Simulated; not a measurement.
# O4AgCu2Cl2Ca2, r2SCAN: a self-consistent calculation at fixed positions

Program: an electronic-structure code (development build), plane waves with its own PAW datasets. The cell is a stack of two films. It was generated, and needn't be a real material.

## Input

Lengths are in Å, energies in eV and positions fractional. Keys for the starting density, mixing and convergence are left out.

```yaml
crystal:
  lattice:
    - [3.561969, 0.005204, 0.018534]
    - [0.767221, -3.22829, 0.013036]
    - [0.082756, -0.042751, 15.285674]
  atoms:
    - { symbol: O, position: [0.33134, 0.30516, 0.052153] }
    - { symbol: O, position: [0.984182, 0.971711, 0.12512] }
    - { symbol: Ag, position: [0.030771, 0.940516, 0.23066] }
    - { symbol: Cu, position: [0.626287, 0.608352, 0.083205], spin: 1.0 }
    - { symbol: Cu, position: [0.724819, 0.502878, 0.635765], spin: -1.0 }
    - { symbol: Cl, position: [0.713903, 0.476054, 0.881809] }
    - { symbol: Cl, position: [0.742183, 0.493614, 0.398311] }
    - { symbol: Ca, position: [0.246331, 0.972693, 0.503068] }
    - { symbol: Ca, position: [0.24597, 0.98084, 0.775151] }
    - { symbol: O, position: [0.236082, 0.485344, 0.646702] }
    - { symbol: O, position: [0.712334, 0.003792, 0.642609] }
kpoints:
  mp_grid: { grid: [5, 6, 2], shift: [0.5, 0.5, 0.0] }
magnetization:
  spin_polarized: true
scf:
  occupations: { method: fermi_dirac }
hamiltonian:
  pseudopotentials: { kind: paw }
  xc: r2scan
basis:
  ecutwfc: 500
```

## Result

- Free energy: -28947.0368 eV per cell, -2631.5488 eV per atom (its zero depends on the PAW datasets)
- Energy extrapolated to zero smearing: -28946.9796 eV per cell
- Valence electrons: 115
- k-points at the start of the run: 30
- Spin: collinear
- Total spin moment of the cell: about 1.8 μB

Electrons near each atom are the smooth valence density's integral over a sphere (radii in Å: O 0.95, Ag 1.40, Cu 1.40, Cl 1.28, Ca 1.40). The spheres may overlap, only waves up to 11 Å⁻¹ are summed, and the values aren't ionic charges. The spin moments are the program's own, from other spheres that don't overlap.

| Atom | Electrons | Spin moment, μB |
|---|---|---|
| O 1 | 5.54 | 0.76 |
| O 2 | 5.87 | 0.31 |
| Ag 3 | 18.91 | 0.04 |
| Cu 4 | 18.99 | 0.58 |
| Cu 5 | 21.30 | -0.04 |
| Cl 6 | 6.24 | 0.01 |
| Cl 7 | 6.27 | 0.00 |
| Ca 8 | 8.45 | 0.00 |
| Ca 9 | 8.45 | 0.00 |
| O 10 | 5.79 | -0.04 |
| O 11 | 5.97 | -0.03 |

Long-wave Fourier components of the smooth valence density, as its integral over the cell times exp(-iG·r), in electrons:

| h k l | d, Å | Re | Im |
|---|---|---|---|
| 0 0 1 | 15.285 | 0.18 | -0.21 |
| 0 0 2 | 7.642 | -6.00 | -43.7 |
| 0 0 3 | 5.095 | 5.06 | -3.50 |
| 0 0 4 | 3.821 | -19.3 | -3.75 |
| 1 0 0 | 3.466 | 1.21 | 15.4 |
| 1 0 1 | 3.387 | -8.40 | -12.8 |
| 1 0 -1 | 3.374 | -1.69 | 13.5 |
| 0 1 0 | 3.229 | -7.21 | 11.4 |
| 1 0 2 | 3.168 | -3.89 | 8.59 |
| 0 1 1 | 3.163 | 6.66 | -10.5 |
| 0 1 -1 | 3.156 | -9.96 | 18.6 |
| 1 0 -2 | 3.146 | -34.1 | -0.73 |
| 0 0 5 | 3.057 | -1.76 | -38.8 |
| 0 1 2 | 2.981 | -9.52 | 9.48 |

This state isn't known to be the ground state.
